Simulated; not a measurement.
# PbRb2Cl6, PBE: a self-consistent calculation at fixed positions

Program: an electronic-structure code (development build), plane waves with its own PAW datasets. The cell is strained, with displaced atoms. It was generated, and needn't be a real material.

## Input

Lengths are in Å, energies in eV and positions fractional. Keys for the starting density, mixing and convergence are left out.

```yaml
crystal:
  lattice:
    - [0.074907, 5.310495, 5.304642]
    - [5.328528, 0.253257, 5.126292]
    - [5.383005, 5.186622, 0.19878]
  atoms:
    - { symbol: Pb, position: [0.006054, 0.998694, 0.984276] }
    - { symbol: Rb, position: [0.297297, 0.204872, 0.262944] }
    - { symbol: Rb, position: [0.755432, 0.723381, 0.731208] }
    - { symbol: Cl, position: [0.775343, 0.219866, 0.248681] }
    - { symbol: Cl, position: [0.22879, 0.77465, 0.248473] }
    - { symbol: Cl, position: [0.249723, 0.730176, 0.76715] }
    - { symbol: Cl, position: [0.74283, 0.277546, 0.735765] }
    - { symbol: Cl, position: [0.252663, 0.24052, 0.775198] }
    - { symbol: Cl, position: [0.735972, 0.747508, 0.263122] }
kpoints:
  mp_grid: { grid: [3, 3, 3], shift: [0.0, 0.5, 0.0] }
magnetization:
  spin_polarized: false
scf:
  occupations: { method: fermi_dirac }
  lower_state_search: "off"
hamiltonian:
  pseudopotentials: { kind: paw }
  xc: pbe
basis:
  ecutwfc: 420
```

## Result

- Free energy: -24929.4477 eV per cell, -2769.9386 eV per atom (its zero depends on the PAW datasets)
- Energy extrapolated to zero smearing: -24929.4462 eV per cell
- Valence electrons: 74
- k-points at the start of the run: 14
- Spin: not polarised

Electrons near each atom are the smooth valence density's integral over a sphere (radii in Å: Pb 1.40, Rb 1.40, Cl 1.28). The spheres may overlap, only waves up to 11 Å⁻¹ are summed, and the values aren't ionic charges.

| Atom | Electrons |
|---|---|
| Pb 1 | 11.92 |
| Rb 2 | 7.44 |
| Rb 3 | 7.44 |
| Cl 4 | 6.18 |
| Cl 5 | 6.20 |
| Cl 6 | 6.16 |
| Cl 7 | 6.15 |
| Cl 8 | 6.18 |
| Cl 9 | 6.15 |

Long-wave Fourier components of the smooth valence density, as the integral over the cell of the density times exp(-iG·r), in electrons:

| h k l | d, Å | Re | Im |
|---|---|---|---|
| 1 1 1 | 6.190 | 13.5 | 0.95 |
| 1 0 0 | 6.075 | 10.5 | -0.12 |
| 0 0 1 | 5.871 | 10.6 | 0.87 |
| 0 1 0 | 5.791 | 12.6 | 0.36 |
| 0 1 1 | 5.317 | 9.25 | -5.52 |
| 1 0 1 | 5.110 | 9.18 | -1.38 |
| 1 1 0 | 5.106 | 8.75 | -1.87 |
| 2 1 1 | 3.752 | 9.81 | -1.52 |
| 1 1 2 | 3.731 | 9.55 | 0.99 |
| 1 2 1 | 3.687 | 9.60 | 0.57 |
| 1 0 -1 | 3.678 | 10.1 | -3.91 |
| 1 -1 0 | 3.640 | 9.70 | -4.43 |
| 0 1 -1 | 3.486 | 9.57 | 3.41 |
| 1 2 2 | 3.230 | 4.43 | 0.69 |

This state isn't known to be the ground state.
